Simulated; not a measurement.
# B8Ir6Sc2, a composed functional +U: a self-consistent calculation at fixed positions

Program: an electronic-structure code (development build), plane waves with its own PAW datasets. The cell is strained, with displaced atoms. It was generated, and needn't be a real material.

## Input

Lengths are in Å, energies in eV and positions fractional. Keys for the starting density, mixing and convergence are left out.

```yaml
crystal:
  lattice:
    - [7.46562, -0.000436, -0.029766]
    - [-3.733187, 6.518697, -0.022567]
    - [-0.013523, -0.019647, 3.485941]
  atoms:
    - { symbol: B, position: [0.412038, 0.459125, 0.242992] }
    - { symbol: B, position: [0.94652, 0.420358, 0.723266] }
    - { symbol: B, position: [0.53337, 0.930344, 0.230539] }
    - { symbol: B, position: [0.583748, 0.530464, 0.786748] }
    - { symbol: B, position: [0.038496, 0.578172, 0.272314] }
    - { symbol: B, position: [0.467483, 0.047812, 0.736563] }
    - { symbol: Ir, position: [0.06998, 0.332374, 0.270648] }
    - { symbol: Ir, position: [0.763396, 0.077672, 0.734945] }
    - { symbol: Ir, position: [0.66001, 0.734769, 0.273425] }
    - { symbol: Ir, position: [0.915261, 0.66452, 0.78354] }
    - { symbol: Ir, position: [0.244707, 0.92089, 0.216843] }
    - { symbol: Ir, position: [0.33347, 0.243551, 0.773479] }
    - { symbol: Sc, position: [0.688649, 0.360601, 0.259417] }
    - { symbol: Sc, position: [0.33134, 0.663786, 0.732849] }
    - { symbol: B, position: [0.009582, 0.999666, 0.006367] }
    - { symbol: B, position: [0.00263, 0.02331, 0.484991] }
kpoints:
  mp_grid: { grid: [3, 3, 5], shift: [0.0, 0.0, 0.5] }
magnetization:
  spin_polarized: false
scf:
  occupations: { method: fermi_dirac, width: 0.0274 }
  lower_state_search: "off"
hamiltonian:
  pseudopotentials: { kind: paw }
  xc: { exchange: { rpbe: 0.86, rpw86: 0.14 }, correlation: pbe }
  hubbard:
    projectors: all-electron-ortho-atomic
    sites: [{ species: Ir, l: d, u_eff: 2.2 }]
basis:
  ecutwfc: 420
```

## Result

- Free energy: -77283.6922 eV per cell, -4830.2308 eV per atom (its zero depends on the PAW datasets)
- Energy extrapolated to zero smearing: -77283.6891 eV per cell
- Valence electrons: 148
- k-points at the start of the run: 23
- Spin: not polarised

Electrons near each atom are the smooth valence density's integral over a sphere (radii in Å: B 1.15, Ir 1.40, Sc 1.40). The spheres may overlap, only waves up to 11 Å⁻¹ are summed, and the values aren't ionic charges.

| Atom | Electrons |
|---|---|
| B 1 | 3.33 |
| B 2 | 3.46 |
| B 3 | 3.13 |
| B 4 | 3.39 |
| B 5 | 3.44 |
| B 6 | 3.12 |
| Ir 7 | 16.60 |
| Ir 8 | 16.44 |
| Ir 9 | 16.59 |
| Ir 10 | 16.62 |
| Ir 11 | 16.44 |
| Ir 12 | 16.51 |
| Sc 13 | 10.04 |
| Sc 14 | 9.92 |
| B 15 | 3.21 |
| B 16 | 3.21 |

Eigenvalues of the Hubbard occupation matrices (for one spin):

- Ir 7 5d: 0.74 0.75 0.79 0.81 0.85
- Ir 8 5d: 0.71 0.74 0.80 0.81 0.88
- Ir 9 5d: 0.73 0.75 0.80 0.82 0.84
- Ir 10 5d: 0.72 0.76 0.78 0.83 0.84
- Ir 11 5d: 0.72 0.73 0.79 0.83 0.87
- Ir 12 5d: 0.72 0.74 0.80 0.81 0.85

Long-wave Fourier components of the smooth valence density, as its integral over the cell times exp(-iG·r), in electrons:

| h k l | d, Å | Re | Im |
|---|---|---|---|
| 0 1 0 | 6.518 | -0.21 | 0.53 |
| 1 -1 0 | 6.479 | 3.61 | -0.89 |
| 1 0 0 | 6.478 | 5.03 | 1.38 |
| 1 -2 0 | 3.756 | -12.5 | 1.20 |
| 1 1 0 | 3.755 | -13.0 | -5.94 |
| 2 -1 0 | 3.733 | -17.7 | 1.40 |
| 0 0 1 | 3.486 | 1.01 | -0.29 |
| 0 2 0 | 3.259 | -14.6 | -2.28 |
| 2 -2 0 | 3.239 | -22.0 | -1.79 |
| 2 0 0 | 3.239 | -17.7 | 2.89 |
| 0 1 -1 | 3.088 | -2.17 | -0.66 |
| 1 0 -1 | 3.086 | 2.74 | -2.98 |
| 1 -1 -1 | 3.071 | -1.59 | -8.44 |
| 1 -1 1 | 3.068 | 3.18 | -8.00 |

This state isn't known to be the ground state.
